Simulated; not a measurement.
# Ga4, PBE with spin-orbit coupling: a self-consistent calculation at fixed positions

Program: an electronic-structure code (development build), plane waves with its own PAW datasets. The cell is a known structure type with other elements put in, at an estimated volume. It was generated, and needn't be a real material.

## Input

Lengths are in Å, energies in eV and positions fractional. Keys for the starting density, mixing and convergence are left out.

```yaml
crystal:
  lattice:
    - [-3.464549, 0.0, 0.0]
    - [0.0, -4.247174, 0.0]
    - [1.732274, 0.0, 5.230228]
  atoms:
    - { symbol: Ga, position: [0.098, 0.91, 0.196] }
    - { symbol: Ga, position: [0.598, 0.59, 0.196] }
    - { symbol: Ga, position: [0.902, 0.09, 0.804] }
    - { symbol: Ga, position: [0.402, 0.41, 0.804] }
kpoints:
  mp_grid: { grid: [6, 4, 4], shift: [0.0, 0.5, 0.5] }
magnetization:
  noncollinear: true
  spin_orbit: true
scf:
  occupations: { method: fermi_dirac, width: 0.0317 }
hamiltonian:
  pseudopotentials: { kind: paw_fr }
  xc: pbe
basis:
  ecutwfc: 420
```

## Result

- Free energy: -15128.0396 eV per cell, -3782.0099 eV per atom (its zero depends on the PAW datasets)
- Energy extrapolated to zero smearing: -15128.0342 eV per cell
- Valence electrons: 52
- k-points at the start of the run: 24
- Spin: spinor wavefunctions, with every site's spin moment under 0.01 μB

Electrons near each atom are the smooth valence density's integral over a sphere (radii in Å: Ga 1.40). The spheres may overlap, only waves up to 11 Å⁻¹ are summed, and the values aren't ionic charges.

| Atom | Electrons |
|---|---|
| Ga 1 | 12.45 |
| Ga 2 | 12.45 |
| Ga 3 | 12.45 |
| Ga 4 | 12.45 |

Long-wave Fourier components of the smooth valence density, as its integral over the cell times exp(-iG·r), in electrons:

| h k l | d, Å | Re | Im |
|---|---|---|---|
| 0 0 1 | 5.230 | 15.1 | 0.00 |
| 0 1 1 | 3.297 | 19.3 | 0.00 |
| 0 1 -1 | 3.297 | -19.3 | 0.00 |
| 0 0 2 | 2.615 | -26.0 | 0.00 |
| 1 1 0 | 2.600 | 22.9 | 0.00 |
| 1 1 -1 | 2.600 | 22.9 | 0.00 |
| 1 -1 0 | 2.600 | 22.9 | 0.00 |
| 1 -1 -1 | 2.600 | 22.9 | 0.00 |
| 0 1 2 | 2.227 | 10.1 | 0.00 |
| 0 1 -2 | 2.227 | -10.1 | 0.00 |
| 1 1 1 | 2.127 | -6.43 | 0.00 |
| 1 -1 1 | 2.127 | -6.43 | 0.00 |
| 1 1 -2 | 2.127 | -6.43 | 0.00 |
| 1 -1 -2 | 2.127 | -6.43 | 0.00 |

This state isn't known to be the ground state.
